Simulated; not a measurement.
# Si6Al10, LDA: a self-consistent calculation at fixed positions

Program: an electronic-structure code (development build), plane waves with its own PAW datasets. The cell is a slab in vacuum. It was generated, and needn't be a real material.

## Input

Lengths are in Å, energies in eV and positions fractional. Keys for the starting density, mixing and convergence are left out.

```yaml
crystal:
  lattice:
    - [4.781373, 0.0, 0.0]
    - [-2.347746, -6.777614, 0.0]
    - [0.0, 0.0, 22.76808376]
  atoms:
    - { symbol: Si, position: [0.090231, 0.039128, 0.48489027] }
    - { symbol: Si, position: [0.584335, 0.975163, 0.47772643] }
    - { symbol: Si, position: [0.721098, 0.836449, 0.6161677] }
    - { symbol: Si, position: [0.101394, 0.447629, 0.52846426] }
    - { symbol: Si, position: [0.452205, 0.175982, 0.62523103] }
    - { symbol: Si, position: [0.587137, 0.473065, 0.42929105] }
    - { symbol: Al, position: [0.952354, 0.306531, 0.42844963] }
    - { symbol: Al, position: [0.738056, 0.851348, 0.37332962] }
    - { symbol: Al, position: [0.571049, 0.696153, 0.52622681] }
    - { symbol: Al, position: [0.960121, 0.180143, 0.54945489] }
    - { symbol: Al, position: [0.222098, 0.829883, 0.57425664] }
    - { symbol: Al, position: [0.124937, 0.700871, 0.41745561] }
    - { symbol: Al, position: [0.438465, 0.090024, 0.37965896] }
    - { symbol: Al, position: [0.398023, 0.335175, 0.52504742] }
    - { symbol: Al, position: [0.852029, 0.522343, 0.62020066] }
    - { symbol: Al, position: [0.385685, 0.539153, 0.62667038] }
kpoints:
  mp_grid: { grid: [4, 3, 1], shift: [0.5, 0.0, 0.0] }
magnetization:
  spin_polarized: false
scf:
  occupations: { method: fermi_dirac }
  lower_state_search: "off"
hamiltonian:
  pseudopotentials: { kind: paw }
  xc: lda
efield:
  axis: 3
  dipole_correction: true
  amplitude: -0.065
basis:
  ecutwfc: 420
```

## Result

- Free energy: -8763.8363 eV per cell, -547.7398 eV per atom (its zero depends on the PAW datasets)
- Energy extrapolated to zero smearing: -8763.7199 eV per cell
- Valence electrons: 54
- k-points at the start of the run: 6
- Spin: not polarised

Electrons near each atom are the smooth valence density's integral over a sphere (radii in Å: Si 1.40, Al 1.40). The spheres may overlap, only waves up to 11 Å⁻¹ are summed, and the values aren't ionic charges.

| Atom | Electrons |
|---|---|
| Si 1 | 3.99 |
| Si 2 | 3.80 |
| Si 3 | 3.60 |
| Si 4 | 4.46 |
| Si 5 | 3.13 |
| Si 6 | 3.36 |
| Al 7 | 2.30 |
| Al 8 | 1.94 |
| Al 9 | 2.83 |
| Al 10 | 3.40 |
| Al 11 | 2.37 |
| Al 12 | 2.06 |
| Al 13 | 2.03 |
| Al 14 | 3.38 |
| Al 15 | 2.45 |
| Al 16 | 2.61 |

Long-wave Fourier components of the smooth valence density, as its integral over the cell times exp(-iG·r), in electrons:

| h k l | d, Å | Re | Im |
|---|---|---|---|
| 0 0 1 | 22.768 | -45.5 | 3.94 |
| 0 0 2 | 11.384 | 25.4 | -5.12 |
| 0 0 3 | 7.589 | -5.78 | 3.05 |
| 0 1 0 | 6.778 | 0.68 | -0.45 |
| 0 1 1 | 6.496 | -0.62 | -0.96 |
| 0 1 -1 | 6.496 | -0.33 | 2.66 |
| 0 1 2 | 5.824 | 0.56 | 0.43 |
| 0 1 -2 | 5.824 | -0.28 | -3.97 |
| 0 0 4 | 5.692 | -4.65 | 0.31 |
| 0 1 3 | 5.055 | -0.85 | 1.38 |
| 0 1 -3 | 5.055 | 0.51 | 3.73 |
| 0 0 5 | 4.554 | 5.20 | -2.46 |
| 1 0 0 | 4.518 | -2.79 | 0.38 |
| 1 -1 0 | 4.500 | 1.98 | 1.78 |

This state isn't known to be the ground state.
